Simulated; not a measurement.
# Cr2F6, LDA: a self-consistent calculation at fixed positions

Program: an electronic-structure code (development build), plane waves with its own PAW datasets. The cell matches entry 2102658 of the Crystallography Open Database, at 1.025 times its volume per atom.

## Input

Lengths are in Å, energies in eV and positions fractional. Keys for the starting density, mixing and convergence are left out.

```yaml
crystal:
  lattice:
    - [4.676406, 0.0, 0.0]
    - [-2.338203, 1.349959, 4.426837]
    - [-2.338203, -4.049887, 0.0]
  atoms:
    - { symbol: Cr, position: [0.0, 0.0, 0.0], spin: 3.0 }
    - { symbol: Cr, position: [0.0, 0.5, 0.5], spin: 3.0 }
    - { symbol: F, position: [0.16, 0.75, 0.25], spin: 0.0 }
    - { symbol: F, position: [0.84, 0.75, 0.59], spin: 0.0 }
    - { symbol: F, position: [0.5, 0.75, 0.91], spin: 0.0 }
    - { symbol: F, position: [0.84, 0.25, 0.75], spin: 0.0 }
    - { symbol: F, position: [0.16, 0.25, 0.41], spin: 0.0 }
    - { symbol: F, position: [0.5, 0.25, 0.09], spin: 0.0 }
kpoints:
  mp_grid: { grid: [5, 4, 5], shift: [0.0, 0.5, 0.0] }
magnetization:
  spin_polarized: true
scf:
  occupations: { method: fermi_dirac, width: 0.0237 }
hamiltonian:
  pseudopotentials: { kind: paw }
  xc: lda
basis:
  ecutwfc: 420
```

## Result

- Free energy: -11412.2786 eV per cell, -1426.5348 eV per atom (its zero depends on the PAW datasets)
- Energy extrapolated to zero smearing: -11412.2786 eV per cell
- Valence electrons: 70
- k-points at the start of the run: 30
- Spin: collinear
- Total spin moment of the cell: about 6.0 μB

Electrons near each atom are the smooth valence density's integral over a sphere (radii in Å: Cr 1.40, F 0.96). The spheres may overlap, only waves up to 11 Å⁻¹ are summed, and the values aren't ionic charges. The spin moments are the program's own, from other spheres that don't overlap.

| Atom | Electrons | Spin moment, μB |
|---|---|---|
| Cr 1 | 14.43 | 2.35 |
| Cr 2 | 14.43 | 2.35 |
| F 3 | 6.73 | 0.03 |
| F 4 | 6.73 | 0.03 |
| F 5 | 6.73 | 0.03 |
| F 6 | 6.73 | 0.03 |
| F 7 | 6.73 | 0.03 |
| F 8 | 6.73 | 0.03 |

Long-wave Fourier components of the smooth valence density, as its integral over the cell times exp(-iG·r), in electrons:

| h k l | d, Å | Re | Im |
|---|---|---|---|
| 1 0 0 | 3.458 | 20.7 | 0.00 |
| 1 -1 -1 | 3.458 | 20.7 | 0.00 |
| 0 1 -1 | 3.458 | 20.7 | 0.00 |
| 0 1 1 | 2.568 | 15.8 | 0.00 |
| 1 1 -1 | 2.568 | 15.8 | 0.00 |
| 1 -2 0 | 2.568 | 15.8 | 0.00 |
| 1 0 -2 | 2.338 | 1.67 | 0.00 |
| 1 -1 1 | 2.338 | 1.67 | 0.00 |
| 2 -1 -1 | 2.338 | 1.67 | 0.00 |
| 0 2 0 | 2.213 | -11.6 | 0.00 |
| 1 0 1 | 2.067 | -21.3 | 0.00 |
| 1 1 -2 | 2.067 | -21.3 | 0.00 |
| 1 -2 1 | 2.067 | 21.3 | 0.00 |
| 1 -1 -2 | 2.067 | 21.3 | 0.00 |

This state isn't known to be the ground state.
